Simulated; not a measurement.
# Ba2ErO6Re, r2SCAN: a self-consistent calculation at fixed positions

Program: an electronic-structure code (development build), plane waves with its own PAW datasets. The cell is a known structure type with other elements put in, at an estimated volume. It was generated, and needn't be a real material.

## Input

Lengths are in Å, energies in eV and positions fractional. Keys for the starting density, mixing and convergence are left out.

```yaml
crystal:
  lattice:
    - [0.0, 4.130049, 4.130049]
    - [4.130049, 0.0, 4.130049]
    - [4.130049, 4.130049, 0.0]
  atoms:
    - { symbol: Ba, position: [0.25, 0.25, 0.25] }
    - { symbol: Ba, position: [0.75, 0.75, 0.75] }
    - { symbol: Er, position: [0.5, 0.5, 0.5] }
    - { symbol: O, position: [0.75, 0.25, 0.25] }
    - { symbol: O, position: [0.25, 0.75, 0.25] }
    - { symbol: O, position: [0.25, 0.75, 0.75] }
    - { symbol: O, position: [0.75, 0.25, 0.75] }
    - { symbol: O, position: [0.25, 0.25, 0.75] }
    - { symbol: O, position: [0.75, 0.75, 0.25] }
    - { symbol: Re, position: [0.0, 0.0, 0.0] }
kpoints:
  mp_grid: { grid: [4, 4, 4], shift: [0.0, 0.0, 0.0] }
magnetization:
  spin_polarized: false
scf:
  occupations: { method: fermi_dirac }
  lower_state_search: standard
hamiltonian:
  pseudopotentials: { kind: paw }
  xc: r2scan
basis:
  ecutwfc: 500
```

## Result

- Free energy: -38328.8314 eV per cell, -3832.8831 eV per atom (its zero depends on the PAW datasets)
- Energy extrapolated to zero smearing: -38328.6279 eV per cell
- Valence electrons: 93
- k-points at the start of the run: 36 (the crystal's symmetry wasn't imposed)
- Spin: not polarised

Electrons near each atom are the smooth valence density's integral over a sphere (radii in Å: Ba 1.40, Er 1.40, O 0.95, Re 1.40). The spheres may overlap, only waves up to 11 Å⁻¹ are summed, and the values aren't ionic charges.

| Atom | Electrons |
|---|---|
| Ba 1 | 7.37 |
| Ba 2 | 7.37 |
| Er 3 | 20.85 |
| O 4 | 5.73 |
| O 5 | 5.73 |
| O 6 | 5.73 |
| O 7 | 5.73 |
| O 8 | 5.73 |
| O 9 | 5.73 |
| Re 10 | 13.73 |

Long-wave Fourier components of the smooth valence density, as its integral over the cell times exp(-iG·r), in electrons:

| h k l | d, Å | Re | Im |
|---|---|---|---|
| 0 0 1 | 4.769 | -6.81 | 0.00 |
| 0 1 0 | 4.769 | -6.83 | 0.00 |
| 1 0 0 | 4.769 | -6.81 | 0.00 |
| 1 1 1 | 4.769 | -6.81 | 0.00 |
| 0 1 1 | 4.130 | 27.3 | 0.00 |
| 1 0 1 | 4.130 | 27.3 | 0.00 |
| 1 1 0 | 4.130 | 27.3 | 0.00 |
| 0 1 -1 | 2.920 | 19.6 | 0.00 |
| 1 0 -1 | 2.920 | 19.6 | 0.00 |
| 1 1 2 | 2.920 | 19.6 | 0.00 |
| 1 2 1 | 2.920 | 19.6 | 0.00 |
| 1 -1 0 | 2.920 | 19.6 | 0.00 |
| 2 1 1 | 2.920 | 19.6 | 0.00 |
| 0 1 2 | 2.490 | -6.16 | 0.00 |

This state isn't known to be the ground state.
